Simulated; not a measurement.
# Ba2B2O6Mg, PBE: a self-consistent calculation at fixed positions

Program: an electronic-structure code (development build), plane waves with its own PAW datasets. The cell matches entry 1510685 of the Crystallography Open Database, at 1.041 times its volume per atom.

## Input

Lengths are in Å, energies in eV and positions fractional. Keys for the starting density, mixing and convergence are left out.

```yaml
crystal:
  lattice:
    - [2.707144, 4.688907, 0.0]
    - [-2.707144, 4.688907, 0.0]
    - [0.0, -3.125938, 5.580142]
  atoms:
    - { symbol: Ba, position: [0.22414, 0.22414, 0.67242] }
    - { symbol: Ba, position: [0.77586, 0.77586, 0.32758] }
    - { symbol: B, position: [0.4099, 0.4099, 0.2297] }
    - { symbol: B, position: [0.5901, 0.5901, 0.7703] }
    - { symbol: O, position: [0.2606, 0.7083, 0.2295] }
    - { symbol: O, position: [0.2606, 0.2606, 0.2295] }
    - { symbol: O, position: [0.7083, 0.2606, 0.2295] }
    - { symbol: O, position: [0.7394, 0.2917, 0.7705] }
    - { symbol: O, position: [0.2917, 0.7394, 0.7705] }
    - { symbol: O, position: [0.7394, 0.7394, 0.7705] }
    - { symbol: Mg, position: [0.0, 0.0, 0.0] }
kpoints:
  mp_grid: { grid: [4, 4, 3], shift: [0.0, 0.0, 0.0] }
magnetization:
  spin_polarized: false
scf:
  occupations: { method: fermi_dirac }
  lower_state_search: "off"
hamiltonian:
  pseudopotentials: { kind: paw }
  xc: pbe
basis:
  ecutwfc: 420
```

## Result

- Free energy: -17554.8845 eV per cell, -1595.8986 eV per atom (its zero depends on the PAW datasets)
- Energy extrapolated to zero smearing: -17554.8845 eV per cell
- Valence electrons: 72
- k-points at the start of the run: 17
- Spin: not polarised

Electrons near each atom are the smooth valence density's integral over a sphere (radii in Å: Ba 1.40, B 1.15, O 0.95, Mg 1.40). The spheres may overlap, only waves up to 11 Å⁻¹ are summed, and the values aren't ionic charges.

| Atom | Electrons |
|---|---|
| Ba 1 | 7.40 |
| Ba 2 | 7.40 |
| B 3 | 5.11 |
| B 4 | 5.11 |
| O 5 | 5.85 |
| O 6 | 5.85 |
| O 7 | 5.85 |
| O 8 | 5.85 |
| O 9 | 5.85 |
| O 10 | 5.85 |
| Mg 11 | 9.31 |

Long-wave Fourier components of the smooth valence density, as the integral over the cell of the density times exp(-iG·r), in electrons:

| h k l | d, Å | Re | Im |
|---|---|---|---|
| 0 0 1 | 5.580 | 7.06 | 0.00 |
| 0 1 0 | 4.515 | 2.70 | 0.00 |
| 1 0 0 | 4.515 | 2.70 | 0.00 |
| 1 1 -1 | 4.515 | 2.70 | 0.00 |
| 0 1 -1 | 4.091 | 9.47 | 0.00 |
| 1 0 -1 | 4.091 | 9.47 | 0.00 |
| 1 1 0 | 4.091 | 9.47 | 0.00 |
| 1 1 -2 | 3.122 | 1.52 | 0.00 |
| 0 1 1 | 3.122 | 1.52 | 0.00 |
| 1 0 1 | 3.122 | 1.52 | 0.00 |
| 0 0 2 | 2.790 | -23.8 | 0.00 |
| 0 1 -2 | 2.725 | 18.3 | 0.00 |
| 1 0 -2 | 2.725 | 18.3 | 0.00 |
| 1 1 1 | 2.725 | 18.3 | 0.00 |

This state isn't known to be the ground state.
